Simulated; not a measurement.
# Lu4Ru4B8, PBE: a self-consistent calculation at fixed positions

Program: an electronic-structure code (development build), plane waves with its own PAW datasets. The cell is strained, with displaced atoms. It was generated, and needn't be a real material.

## Input

Lengths are in Å, energies in eV and positions fractional. Keys for the starting density, mixing and convergence are left out.

```yaml
crystal:
  lattice:
    - [6.037541, 0.081643, -0.318104]
    - [0.073491, 5.313472, -0.017017]
    - [-0.344115, -0.02045, 6.545203]
  atoms:
    - { symbol: Lu, position: [0.02266, 0.245678, 0.158904] }
    - { symbol: Lu, position: [0.48872, 0.750126, 0.670711] }
    - { symbol: Lu, position: [0.510977, 0.255637, 0.333749] }
    - { symbol: Lu, position: [0.987828, 0.748417, 0.819186] }
    - { symbol: Ru, position: [0.179232, 0.237408, 0.676273] }
    - { symbol: Ru, position: [0.323187, 0.742611, 0.181999] }
    - { symbol: Ru, position: [0.680892, 0.252906, 0.825474] }
    - { symbol: Ru, position: [0.82668, 0.743144, 0.318273] }
    - { symbol: B, position: [0.35802, 0.095278, 0.963831] }
    - { symbol: B, position: [0.146028, 0.91277, 0.45652] }
    - { symbol: B, position: [0.868557, 0.409529, 0.542625] }
    - { symbol: B, position: [0.644825, 0.583809, 0.032142] }
    - { symbol: B, position: [0.649997, 0.906266, 0.045225] }
    - { symbol: B, position: [0.866256, 0.077711, 0.53369] }
    - { symbol: B, position: [0.151613, 0.574636, 0.454487] }
    - { symbol: B, position: [0.349002, 0.413737, 0.96891] }
kpoints:
  mp_grid: { grid: [3, 4, 3], shift: [0.0, 0.5, 0.0] }
magnetization:
  spin_polarized: false
scf:
  occupations: { method: fermi_dirac }
  lower_state_search: "off"
hamiltonian:
  pseudopotentials: { kind: paw }
  xc: pbe
basis:
  ecutwfc: 420
```

## Result

- Free energy: -83700.1261 eV per cell, -5231.2579 eV per atom (its zero depends on the PAW datasets)
- Energy extrapolated to zero smearing: -83699.9675 eV per cell
- Valence electrons: 188
- k-points at the start of the run: 18
- Spin: not polarised

Electrons near each atom are the smooth valence density's integral over a sphere (radii in Å: Lu 1.40, Ru 1.40, B 1.15). The spheres may overlap, only waves up to 11 Å⁻¹ are summed, and the values aren't ionic charges.

| Atom | Electrons |
|---|---|
| Lu 1 | 22.99 |
| Lu 2 | 23.01 |
| Lu 3 | 23.00 |
| Lu 4 | 22.98 |
| Ru 5 | 15.43 |
| Ru 6 | 15.22 |
| Ru 7 | 15.19 |
| Ru 8 | 15.39 |
| B 9 | 3.04 |
| B 10 | 3.02 |
| B 11 | 3.00 |
| B 12 | 3.04 |
| B 13 | 3.02 |
| B 14 | 3.01 |
| B 15 | 2.98 |
| B 16 | 3.06 |

Long-wave Fourier components of the smooth valence density, as its integral over the cell times exp(-iG·r), in electrons:

| h k l | d, Å | Re | Im |
|---|---|---|---|
| 0 0 1 | 6.518 | -0.20 | 0.95 |
| 1 0 0 | 6.011 | 0.51 | -1.89 |
| 0 1 0 | 5.312 | -0.92 | -0.10 |
| 1 0 -1 | 4.670 | 21.9 | -0.93 |
| 1 0 1 | 4.205 | 18.4 | 1.40 |
| 0 1 -1 | 4.126 | 24.2 | -3.60 |
| 0 1 1 | 4.109 | -24.6 | -0.55 |
| 1 1 0 | 4.035 | -0.08 | -0.78 |
| 1 -1 0 | 3.928 | 3.27 | -1.01 |
| 1 1 -1 | 3.549 | 6.84 | -1.91 |
| 1 -1 -1 | 3.466 | -8.92 | 4.49 |
| 1 1 1 | 3.323 | 9.37 | -1.69 |
| 1 -1 1 | 3.271 | -7.46 | 1.11 |
| 0 0 2 | 3.259 | -52.6 | -1.93 |

This state isn't known to be the ground state.
